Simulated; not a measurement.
# As2Rh2La2, PBEsol: a self-consistent calculation at fixed positions

Program: an electronic-structure code (development build), plane waves with its own PAW datasets. The cell is strained, with displaced atoms. It was generated, and needn't be a real material.

## Input

Lengths are in Å, energies in eV and positions fractional. Keys for the starting density, mixing and convergence are left out.

```yaml
crystal:
  lattice:
    - [0.056352, 3.953391, 0.012996]
    - [4.146312, 0.056352, 0.123311]
    - [1.881186, 1.981671, -7.227215]
  atoms:
    - { symbol: As, position: [0.037967, 0.017314, 0.994688] }
    - { symbol: As, position: [0.79239, 0.230585, 0.497839] }
    - { symbol: Rh, position: [0.164931, 0.151487, 0.663395] }
    - { symbol: Rh, position: [0.915437, 0.480527, 0.167629] }
    - { symbol: La, position: [0.560989, 0.547398, 0.848512] }
    - { symbol: La, position: [0.366351, 0.876319, 0.323161] }
kpoints:
  mp_grid: { grid: [5, 5, 3], shift: [0.0, 0.0, 0.5] }
magnetization:
  spin_polarized: false
scf:
  occupations: { method: fermi_dirac, width: 0.0582 }
  lower_state_search: "off"
hamiltonian:
  pseudopotentials: { kind: paw }
  xc: pbesol
basis:
  ecutwfc: 420
```

## Result

- Free energy: -34631.8599 eV per cell, -5771.9766 eV per atom (its zero depends on the PAW datasets)
- Energy extrapolated to zero smearing: -34631.8407 eV per cell
- Valence electrons: 86
- k-points at the start of the run: 38
- Spin: not polarised

Electrons near each atom are the smooth valence density's integral over a sphere (radii in Å: As 1.40, Rh 1.40, La 1.40). The spheres may overlap, only waves up to 11 Å⁻¹ are summed, and the values aren't ionic charges.

| Atom | Electrons |
|---|---|
| As 1 | 14.60 |
| As 2 | 14.72 |
| Rh 3 | 16.70 |
| Rh 4 | 16.60 |
| La 5 | 8.33 |
| La 6 | 8.36 |

Long-wave Fourier components of the smooth valence density, as its integral over the cell times exp(-iG·r), in electrons:

| h k l | d, Å | Re | Im |
|---|---|---|---|
| 0 0 1 | 7.285 | 0.88 | -0.68 |
| 0 1 0 | 4.046 | 6.37 | -19.2 |
| 0 1 1 | 3.921 | 4.68 | 23.7 |
| 1 0 0 | 3.819 | 22.6 | 1.79 |
| 1 0 1 | 3.809 | 18.5 | -6.45 |
| 0 0 2 | 3.643 | 5.52 | -11.1 |
| 0 1 -1 | 3.248 | -12.3 | 3.46 |
| 1 0 -1 | 3.073 | -1.08 | 1.42 |
| 0 1 2 | 3.062 | 1.38 | -5.55 |
| 1 0 2 | 3.058 | 5.42 | -7.86 |
| 1 1 1 | 2.899 | 0.52 | 6.15 |
| 1 -1 0 | 2.820 | 1.43 | -3.03 |
| 1 1 0 | 2.737 | 9.13 | -25.1 |
| 1 -1 1 | 2.663 | 9.09 | 15.5 |

This state isn't known to be the ground state.
